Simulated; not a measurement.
# Pt3Ti, a composed functional: a self-consistent calculation at fixed positions

Program: an electronic-structure code (development build), plane waves with its own PAW datasets. The cell is a crystal's, with a point defect. It was generated, and needn't be a real material.

## Input

Lengths are in Å, energies in eV and positions fractional. Keys for the starting density, mixing and convergence are left out.

```yaml
crystal:
  lattice:
    - [3.838421, -0.023246, -0.030129]
    - [-0.023246, 3.946708, -0.050461]
    - [-0.028886, -0.04838, 3.712351]
  atoms:
    - { symbol: Pt, position: [0.975963, 0.013304, 0.964667] }
    - { symbol: Pt, position: [0.498027, 0.501857, 0.056416] }
    - { symbol: Ti, position: [0.984128, 0.481332, 0.465819] }
    - { symbol: Pt, position: [0.584831, 0.994735, 0.542587] }
kpoints:
  mp_grid: { grid: [5, 5, 5], shift: [0.5, 0.0, 0.5] }
magnetization:
  spin_polarized: false
scf:
  occupations: { method: fermi_dirac, width: 0.1308 }
  lower_state_search: "off"
hamiltonian:
  pseudopotentials: { kind: paw }
  xc:
    exchange: { pbe: { weight: 1.0, kappa: 0.86, mu: 0.2195 } }
    correlation: pbe
basis:
  ecutwfc: 420
```

## Result

- Free energy: -40074.2901 eV per cell, -10018.5725 eV per atom (its zero depends on the PAW datasets)
- Energy extrapolated to zero smearing: -40074.2403 eV per cell
- Valence electrons: 66
- k-points at the start of the run: 63
- Spin: not polarised

Electrons near each atom are the smooth valence density's integral over a sphere (radii in Å: Pt 1.40, Ti 1.40). The spheres may overlap, only waves up to 11 Å⁻¹ are summed, and the values aren't ionic charges.

| Atom | Electrons |
|---|---|
| Pt 1 | 17.71 |
| Pt 2 | 17.37 |
| Ti 3 | 11.51 |
| Pt 4 | 17.76 |

Long-wave Fourier components of the smooth valence density, as its integral over the cell times exp(-iG·r), in electrons:

| h k l | d, Å | Re | Im |
|---|---|---|---|
| 0 1 0 | 3.946 | 4.52 | -1.56 |
| 1 0 0 | 3.838 | -2.80 | 9.32 |
| 0 0 1 | 3.711 | 3.85 | -0.10 |
| 1 -1 0 | 2.768 | 4.52 | 8.08 |
| 0 1 -1 | 2.739 | -2.63 | -9.96 |
| 1 1 0 | 2.734 | 4.54 | 3.94 |
| 1 0 -1 | 2.689 | 3.38 | -6.03 |
| 0 1 1 | 2.669 | -2.60 | 9.23 |
| 1 0 1 | 2.647 | 0.36 | -2.24 |
| 1 1 -1 | 2.233 | 27.5 | -0.26 |
| 1 -1 1 | 2.226 | 24.4 | -3.65 |
| 1 -1 -1 | 2.212 | 26.9 | -0.59 |
| 1 1 1 | 2.171 | 23.8 | -3.30 |
| 0 2 0 | 1.973 | 23.1 | 0.33 |

This state isn't known to be the ground state.
